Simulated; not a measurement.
# BiRbS2, a composed functional: a self-consistent calculation at fixed positions

Program: an electronic-structure code (development build), plane waves with its own PAW datasets. The cell is a known structure type with other elements put in, at an estimated volume. It was generated, and needn't be a real material.

## Input

Lengths are in Å, energies in eV and positions fractional. Keys for the starting density, mixing and convergence are left out.

```yaml
crystal:
  lattice:
    - [4.236978, 0.0, 0.0]
    - [-2.118489, 3.669335, 0.0]
    - [-2.118489, 1.223108, 7.626943]
  atoms:
    - { symbol: Bi, position: [0.5, 0.5, 0.5] }
    - { symbol: Rb, position: [0.0, 0.0, 0.0] }
    - { symbol: S, position: [0.23852, 0.76148, 0.71556] }
    - { symbol: S, position: [0.76148, 0.23852, 0.28444] }
kpoints:
  mp_grid: { grid: [3, 3, 2], shift: [0, 0, 0] }
magnetization:
  spin_polarized: false
scf:
  occupations: { method: fermi_dirac }
hamiltonian:
  pseudopotentials: { kind: paw }
  xc: { exchange: pbesol, correlation: pbesol, exx: { coeff: 0.369 } }
basis:
  ecutwfc: 420
```

## Result

The hybrid ran on the mesh above. Its free energy and density were then corrected to a 5×5×3 mesh, by adding the change that a PBEsol run showed between the two meshes.

- Free energy: -17337.2104 eV per cell, -4334.3026 eV per atom (its zero depends on the PAW datasets)
- Valence electrons: 36
- k-points at the start of the run: 8
- Spin: not polarised

Electrons near each atom are the smooth valence density's integral over a sphere (radii in Å: Bi 1.40, Rb 1.40, S 1.32). The spheres may overlap, only waves up to 11 Å⁻¹ are summed, and the values aren't ionic charges.

| Atom | Electrons |
|---|---|
| Bi 1 | 12.45 |
| Rb 2 | 7.48 |
| S 3 | 5.22 |
| S 4 | 5.22 |

Long-wave Fourier components of the smooth valence density, as its integral over the cell times exp(-iG·r), in electrons:

| h k l | d, Å | Re | Im |
|---|---|---|---|
| 0 0 1 | 7.627 | -7.79 | 0.00 |
| 0 0 2 | 3.813 | 8.21 | 0.00 |
| 0 1 0 | 3.623 | -3.58 | 0.00 |
| 1 0 0 | 3.623 | -3.58 | 0.00 |
| 1 -1 -1 | 3.623 | -3.58 | 0.00 |
| 0 1 1 | 3.494 | 7.33 | 0.00 |
| 1 0 -1 | 3.494 | 7.33 | 0.00 |
| 1 -1 0 | 3.494 | 7.33 | 0.00 |
| 0 1 -1 | 3.088 | 17.7 | 0.00 |
| 1 0 1 | 3.088 | 17.7 | 0.00 |
| 1 -1 -2 | 3.088 | 17.7 | 0.00 |
| 0 1 2 | 2.863 | -1.82 | 0.00 |
| 1 0 -2 | 2.863 | -1.82 | 0.00 |
| 1 -1 1 | 2.863 | -1.83 | 0.00 |

This state isn't known to be the ground state.
